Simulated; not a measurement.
# Co4P4Ni, PBEsol: a self-consistent calculation at fixed positions

Program: an electronic-structure code (development build), plane waves with its own PAW datasets. The cell is a crystal's, with a point defect. It was generated, and needn't be a real material.

## Input

Lengths are in Å, energies in eV and positions fractional. Keys for the starting density, mixing and convergence are left out.

```yaml
crystal:
  lattice:
    - [5.670307, 0.058813, 0.008954]
    - [0.053319, 5.049883, -0.036834]
    - [0.005247, -0.023809, 3.327336]
  atoms:
    - { symbol: Co, position: [0.18902, 0.005511, 0.267681] }
    - { symbol: Co, position: [0.803324, 0.017706, 0.665799] }
    - { symbol: Co, position: [0.678602, 0.493611, 0.745371] }
    - { symbol: Co, position: [0.302925, 0.510587, 0.253973] }
    - { symbol: P, position: [0.545368, 0.228725, 0.260614] }
    - { symbol: P, position: [0.401688, 0.795451, 0.824448] }
    - { symbol: P, position: [0.083516, 0.370418, 0.784152] }
    - { symbol: P, position: [0.898439, 0.700547, 0.179271] }
    - { symbol: Ni, position: [0.926946, 0.243324, 0.246529] }
kpoints:
  mp_grid: { grid: [3, 4, 5], shift: [0.5, 0.0, 0.0] }
magnetization:
  spin_polarized: false
scf:
  occupations: { method: fermi_dirac }
  lower_state_search: "off"
hamiltonian:
  pseudopotentials: { kind: paw }
  xc: pbesol
total_charge: 1
basis:
  ecutwfc: 420
```

## Result

- Free energy: -29154.4349 eV per cell, -3239.3817 eV per atom (its zero depends on the PAW datasets)
- Energy extrapolated to zero smearing: -29154.3393 eV per cell
- Valence electrons: 105
- k-points at the start of the run: 31
- Spin: not polarised

Electrons near each atom are the smooth valence density's integral over a sphere (radii in Å: Co 1.39, P 1.39, Ni 1.38). The spheres may overlap, only waves up to 11 Å⁻¹ are summed, and the values aren't ionic charges.

| Atom | Electrons |
|---|---|
| Co 1 | 17.91 |
| Co 2 | 17.65 |
| Co 3 | 17.58 |
| Co 4 | 17.94 |
| P 5 | 5.48 |
| P 6 | 5.03 |
| P 7 | 6.01 |
| P 8 | 5.03 |
| Ni 9 | 20.19 |

Long-wave Fourier components of the smooth valence density, as its integral over the cell times exp(-iG·r), in electrons:

| h k l | d, Å | Re | Im |
|---|---|---|---|
| 1 0 0 | 5.669 | 13.5 | 6.12 |
| 0 1 0 | 5.049 | -1.33 | -17.3 |
| 1 1 0 | 3.810 | 26.7 | -12.3 |
| 1 -1 0 | 3.732 | 9.11 | 14.4 |
| 0 0 1 | 3.327 | -6.37 | -16.1 |
| 1 0 1 | 2.874 | -37.1 | -18.5 |
| 1 0 -1 | 2.865 | 33.8 | 8.95 |
| 2 0 0 | 2.835 | -24.7 | 8.34 |
| 0 1 -1 | 2.797 | 4.41 | 4.12 |
| 0 1 1 | 2.760 | -18.4 | -1.09 |
| 0 2 0 | 2.524 | 29.9 | -4.08 |
| 1 1 -1 | 2.517 | 3.52 | 0.11 |
| 1 -1 1 | 2.499 | 7.10 | -0.76 |
| 1 1 1 | 2.495 | -10.5 | -9.29 |

This state isn't known to be the ground state.
